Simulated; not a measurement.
# SrMn2O3F3Zr, r2SCAN: a self-consistent calculation at fixed positions

Program: an electronic-structure code (development build), plane waves with its own PAW datasets. The cell is a stack of two films. It was generated, and needn't be a real material.

## Input

Lengths are in Å, energies in eV and positions fractional. Keys for the starting density, mixing and convergence are left out.

```yaml
crystal:
  lattice:
    - [3.843158, -2.2e-05, 5.1e-05]
    - [2.2e-05, -3.843368, 0.000177]
    - [0.000108, -0.000372, 8.100883]
  atoms:
    - { symbol: Sr, position: [0.235998, 0.480015, 0.354873] }
    - { symbol: Mn, position: [0.717556, 0.992288, 0.115336], spin: 4.5 }
    - { symbol: O, position: [0.721952, 0.998833, 0.357187] }
    - { symbol: O, position: [0.720074, 0.516271, 0.116294] }
    - { symbol: O, position: [0.222536, 0.984111, 0.126908] }
    - { symbol: F, position: [0.40117, 0.207273, 0.618918] }
    - { symbol: F, position: [0.89697, 0.241686, 0.874535] }
    - { symbol: F, position: [0.391549, 0.705118, 0.881352] }
    - { symbol: Zr, position: [0.870022, 0.751777, 0.62924] }
    - { symbol: Mn, position: [0.373867, 0.263259, 0.881135], spin: -4.5 }
kpoints:
  mp_grid: { grid: [5, 5, 3], shift: [0.0, 0.0, 0.5] }
magnetization:
  spin_polarized: true
scf:
  occupations: { method: fermi_dirac, width: 0.0413 }
hamiltonian:
  pseudopotentials: { kind: paw }
  xc: r2scan
basis:
  ecutwfc: 500
```

## Result

- Free energy: -19695.5124 eV per cell, -1969.5512 eV per atom (its zero depends on the PAW datasets)
- Energy extrapolated to zero smearing: -19695.5089 eV per cell
- Valence electrons: 91
- k-points at the start of the run: 38
- Spin: collinear
- Total spin moment of the cell: about 1.3 μB

Electrons near each atom are the smooth valence density's integral over a sphere (radii in Å: Sr 1.40, Mn 1.40, O 0.95, F 0.96, Zr 1.40). The spheres may overlap, only waves up to 11 Å⁻¹ are summed, and the values aren't ionic charges. The spin moments are the program's own, from other spheres that don't overlap.

| Atom | Electrons | Spin moment, μB |
|---|---|---|
| Sr 1 | 8.15 | 0.06 |
| Mn 2 | 15.37 | 2.97 |
| O 3 | 5.64 | -0.01 |
| O 4 | 5.75 | 0.03 |
| O 5 | 5.75 | -0.01 |
| F 6 | 6.74 | 0.01 |
| F 7 | 6.84 | -0.05 |
| F 8 | 6.88 | -0.05 |
| Zr 9 | 9.90 | 1.11 |
| Mn 10 | 15.46 | -3.46 |

Long-wave Fourier components of the smooth valence density, as its integral over the cell times exp(-iG·r), in electrons:

| h k l | d, Å | Re | Im |
|---|---|---|---|
| 0 0 1 | 8.101 | 17.8 | 2.21 |
| 0 0 2 | 4.050 | 0.69 | -0.91 |
| 0 1 0 | 3.843 | 10.1 | -9.27 |
| 1 0 0 | 3.843 | -10.7 | 3.82 |
| 0 1 1 | 3.473 | 12.6 | -14.7 |
| 1 0 1 | 3.472 | 3.37 | -1.59 |
| 0 1 -1 | 3.472 | -1.85 | 0.22 |
| 1 0 -1 | 3.472 | -17.6 | 4.79 |
| 0 1 2 | 2.788 | 12.8 | -13.7 |
| 1 0 2 | 2.788 | 15.9 | -4.10 |
| 1 0 -2 | 2.788 | -19.1 | 5.19 |
| 0 1 -2 | 2.788 | -11.8 | 12.3 |
| 1 1 0 | 2.718 | -9.18 | 16.6 |
| 1 -1 0 | 2.718 | 7.64 | 3.91 |

This state isn't known to be the ground state.
